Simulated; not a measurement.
# La2Co2AlC, PBE: a self-consistent calculation at fixed positions

Program: an electronic-structure code (development build), plane waves with its own PAW datasets. The cell matches entry 7713548 of the Crystallography Open Database, at 1.029 times its volume per atom.

## Input

Lengths are in Å, energies in eV and positions fractional. Keys for the starting density, mixing and convergence are left out.

```yaml
crystal:
  lattice:
    - [-2.111843, 3.086982, 4.588505]
    - [4.223686, 0.0, 0.0]
    - [2.111843, 3.086982, -4.588505]
  atoms:
    - { symbol: La, position: [0.18923, 0.68923, 0.81077] }
    - { symbol: La, position: [0.81077, 0.31077, 0.18923] }
    - { symbol: Co, position: [0.29332, 0.0, 0.29332], spin: 3, spin_axis: [0.94272, -0.21198, -0.25757] }
    - { symbol: Co, position: [0.70668, 0.0, 0.70668], spin: 3, spin_axis: [0.26686, 0.96272, 0.04414] }
    - { symbol: Al, position: [0.5, 0.5, 0.5] }
    - { symbol: C, position: [0.0, 0.0, 0.0] }
kpoints:
  mp_grid: { grid: [4, 5, 4], shift: [0.5, 0.0, 0.5] }
magnetization:
  noncollinear: true
  spin_orbit: false
scf:
  occupations: { method: fermi_dirac, width: 0.1098 }
hamiltonian:
  pseudopotentials: { kind: paw }
  xc: pbe
basis:
  ecutwfc: 420
```

## Result

- Free energy: -23543.0696 eV per cell, -3923.8449 eV per atom (its zero depends on the PAW datasets)
- Energy extrapolated to zero smearing: -23542.9824 eV per cell
- Valence electrons: 63
- k-points at the start of the run: 26
- Spin: spinor wavefunctions, with every site's spin moment under 0.01 μB

Electrons near each atom are the smooth valence density's integral over a sphere (radii in Å: La 1.40, Co 1.39, Al 1.40, C 1.06). The spheres may overlap, only waves up to 11 Å⁻¹ are summed, and the values aren't ionic charges.

| Atom | Electrons |
|---|---|
| La 1 | 8.21 |
| La 2 | 8.21 |
| Co 3 | 17.09 |
| Co 4 | 17.09 |
| Al 5 | 2.26 |
| C 6 | 3.89 |

Long-wave Fourier components of the smooth valence density, as its integral over the cell times exp(-iG·r), in electrons:

| h k l | d, Å | Re | Im |
|---|---|---|---|
| 0 0 1 | 5.123 | -1.05 | 0.00 |
| 1 0 0 | 5.123 | -1.05 | 0.00 |
| 1 0 -1 | 4.588 | 24.8 | 0.00 |
| 0 1 0 | 3.837 | 25.7 | 0.00 |
| 1 -1 -1 | 3.837 | 25.7 | 0.00 |
| 0 1 1 | 3.486 | -13.8 | 0.00 |
| 1 -1 0 | 3.486 | -13.8 | 0.00 |
| 1 0 1 | 3.087 | -10.5 | 0.00 |
| 0 1 -1 | 2.776 | 1.05 | 0.00 |
| 1 1 0 | 2.776 | 1.05 | 0.00 |
| 1 -1 -2 | 2.776 | 1.05 | 0.00 |
| 2 -1 -1 | 2.776 | 1.05 | 0.00 |
| 1 0 -2 | 2.741 | -10.8 | 0.00 |
| 2 0 -1 | 2.741 | -10.8 | 0.00 |

This state isn't known to be the ground state.
